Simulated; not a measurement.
# O6CaGd2W, a composed functional: a self-consistent calculation at fixed positions

Program: an electronic-structure code (development build), plane waves with its own PAW datasets. The cell is disordered. It was generated, and needn't be a real material.

## Input

Lengths are in Å, energies in eV and positions fractional. Keys for the starting density, mixing and convergence are left out.

```yaml
crystal:
  lattice:
    - [4.504732, -0.733162, -0.510909]
    - [0.29908, 5.624571, -0.628164]
    - [0.159729, -0.058517, 5.235133]
  atoms:
    - { symbol: O, position: [0.890199, 0.580598, 0.951073] }
    - { symbol: O, position: [0.089044, 0.976819, 0.060163] }
    - { symbol: O, position: [0.774676, 0.022709, 0.904346] }
    - { symbol: O, position: [0.877647, 0.061172, 0.617681] }
    - { symbol: Ca, position: [0.767764, 0.431269, 0.522749] }
    - { symbol: Gd, position: [0.316893, 0.358632, 0.95389] }
    - { symbol: Gd, position: [0.287239, 0.824239, 0.664833] }
    - { symbol: W, position: [0.668369, 0.817186, 0.225659] }
    - { symbol: O, position: [0.271016, 0.3399, 0.409334] }
    - { symbol: O, position: [0.044574, 0.092916, 0.355812] }
kpoints:
  mp_grid: { grid: [4, 3, 4], shift: [0.5, 0.0, 0.5] }
magnetization:
  spin_polarized: false
scf:
  occupations: { method: fermi_dirac }
  lower_state_search: "off"
hamiltonian:
  pseudopotentials: { kind: paw }
  xc: { exchange: { rpw86: 0.12, pbe: 0.88 }, correlation: lyp }
basis:
  ecutwfc: 420
```

## Result

- Free energy: -34253.0678 eV per cell, -3425.3068 eV per atom (its zero depends on the PAW datasets)
- Energy extrapolated to zero smearing: -34252.5684 eV per cell
- Valence electrons: 96
- k-points at the start of the run: 24
- Spin: not polarised

Electrons near each atom are the smooth valence density's integral over a sphere (radii in Å: O 0.95, Ca 1.40, Gd 1.40, W 1.40). The spheres may overlap, only waves up to 11 Å⁻¹ are summed, and the values aren't ionic charges.

| Atom | Electrons |
|---|---|
| O 1 | 5.61 |
| O 2 | 5.62 |
| O 3 | 5.62 |
| O 4 | 5.67 |
| Ca 5 | 8.79 |
| Gd 6 | 15.93 |
| Gd 7 | 16.01 |
| W 8 | 12.30 |
| O 9 | 5.61 |
| O 10 | 5.67 |

Long-wave Fourier components of the smooth valence density, as its integral over the cell times exp(-iG·r), in electrons:

| h k l | d, Å | Re | Im |
|---|---|---|---|
| 0 1 0 | 5.595 | 7.11 | 1.84 |
| 0 0 1 | 5.178 | 3.24 | 6.04 |
| 1 0 0 | 4.553 | 4.29 | -6.90 |
| 0 1 -1 | 4.071 | -1.88 | -1.18 |
| 1 -1 0 | 3.728 | 14.8 | 6.96 |
| 1 0 -1 | 3.586 | -10.8 | -2.66 |
| 0 1 1 | 3.578 | -4.36 | -2.62 |
| 1 1 0 | 3.363 | 2.13 | -0.91 |
| 1 0 1 | 3.273 | 7.00 | -2.91 |
| 1 -1 1 | 3.041 | 17.9 | -15.5 |
| 1 1 -1 | 3.028 | -11.3 | 3.87 |
| 1 -1 -1 | 3.011 | 7.78 | 17.9 |
| 0 2 0 | 2.798 | 4.01 | 20.4 |
| 1 1 1 | 2.650 | -13.1 | 26.9 |

This state isn't known to be the ground state.
